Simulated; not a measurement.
# O8BaAsFe4, PBE: a self-consistent calculation at fixed positions

Program: an electronic-structure code (development build), plane waves with its own PAW datasets. The cell is a known structure type with other elements put in, then strained and with its atoms displaced. It was generated, and needn't be a real material.

## Input

Lengths are in Å, energies in eV and positions fractional. Keys for the starting density, mixing and convergence are left out.

```yaml
crystal:
  lattice:
    - [5.38966, 0.021161, 0.009638]
    - [-2.676504, 4.623066, -0.00387]
    - [0.014366, 0.001633, 8.018282]
  atoms:
    - { symbol: O, position: [0.320563, 0.657284, 0.996276] }
    - { symbol: O, position: [0.654287, 0.337767, 0.010872] }
    - { symbol: Ba, position: [0.989242, 0.989675, 0.984356] }
    - { symbol: O, position: [0.335381, 0.990394, 0.29904] }
    - { symbol: O, position: [0.000492, 0.359426, 0.29532] }
    - { symbol: O, position: [0.658918, 0.651646, 0.294564] }
    - { symbol: O, position: [0.984635, 0.64438, 0.695346] }
    - { symbol: O, position: [0.647519, 0.994152, 0.707312] }
    - { symbol: O, position: [0.355459, 0.361395, 0.699453] }
    - { symbol: As, position: [0.013337, 0.002446, 0.508638] }
    - { symbol: Fe, position: [0.348272, 0.681808, 0.222202] }
    - { symbol: Fe, position: [0.331923, 0.663575, 0.768727] }
    - { symbol: Fe, position: [0.658285, 0.33073, 0.780103] }
    - { symbol: Fe, position: [0.672619, 0.335133, 0.225531] }
kpoints:
  mp_grid: { grid: [4, 4, 3], shift: [0.0, 0.0, 0.0] }
magnetization:
  spin_polarized: false
scf:
  occupations: { method: fermi_dirac }
  lower_state_search: "off"
hamiltonian:
  pseudopotentials: { kind: paw }
  xc: pbe
basis:
  ecutwfc: 420
```

## Result

- Free energy: -33262.2651 eV per cell, -2375.8761 eV per atom (its zero depends on the PAW datasets)
- Energy extrapolated to zero smearing: -33262.0522 eV per cell
- Valence electrons: 137
- k-points at the start of the run: 26
- Spin: not polarised

Electrons near each atom are the smooth valence density's integral over a sphere (radii in Å: O 0.95, Ba 1.40, As 1.40, Fe 1.40). The spheres may overlap, only waves up to 11 Å⁻¹ are summed, and the values aren't ionic charges.

| Atom | Electrons |
|---|---|
| O 1 | 5.66 |
| O 2 | 5.70 |
| Ba 3 | 7.32 |
| O 4 | 5.61 |
| O 5 | 5.60 |
| O 6 | 5.62 |
| O 7 | 5.59 |
| O 8 | 5.63 |
| O 9 | 5.66 |
| As 10 | 13.35 |
| Fe 11 | 16.79 |
| Fe 12 | 16.94 |
| Fe 13 | 16.72 |
| Fe 14 | 17.08 |

Long-wave Fourier components of the smooth valence density, as its integral over the cell times exp(-iG·r), in electrons:

| h k l | d, Å | Re | Im |
|---|---|---|---|
| 0 0 1 | 8.018 | 5.14 | 1.23 |
| 1 0 0 | 4.675 | -16.8 | -0.05 |
| 1 -1 0 | 4.643 | -15.3 | -1.55 |
| 0 1 0 | 4.633 | -16.2 | 1.43 |
| 1 0 1 | 4.044 | -14.3 | 2.12 |
| 1 0 -1 | 4.033 | -16.7 | 1.24 |
| 1 -1 1 | 4.023 | -15.4 | 2.85 |
| 1 -1 -1 | 4.013 | -13.8 | -1.94 |
| 0 1 1 | 4.013 | -14.3 | -0.18 |
| 0 1 -1 | 4.011 | -15.4 | -0.52 |
| 0 0 2 | 4.009 | -47.4 | -1.67 |
| 1 0 2 | 3.048 | 32.1 | -1.60 |
| 1 -1 2 | 3.039 | 32.6 | -1.47 |
| 1 0 -2 | 3.038 | 33.1 | -1.82 |

This state isn't known to be the ground state.
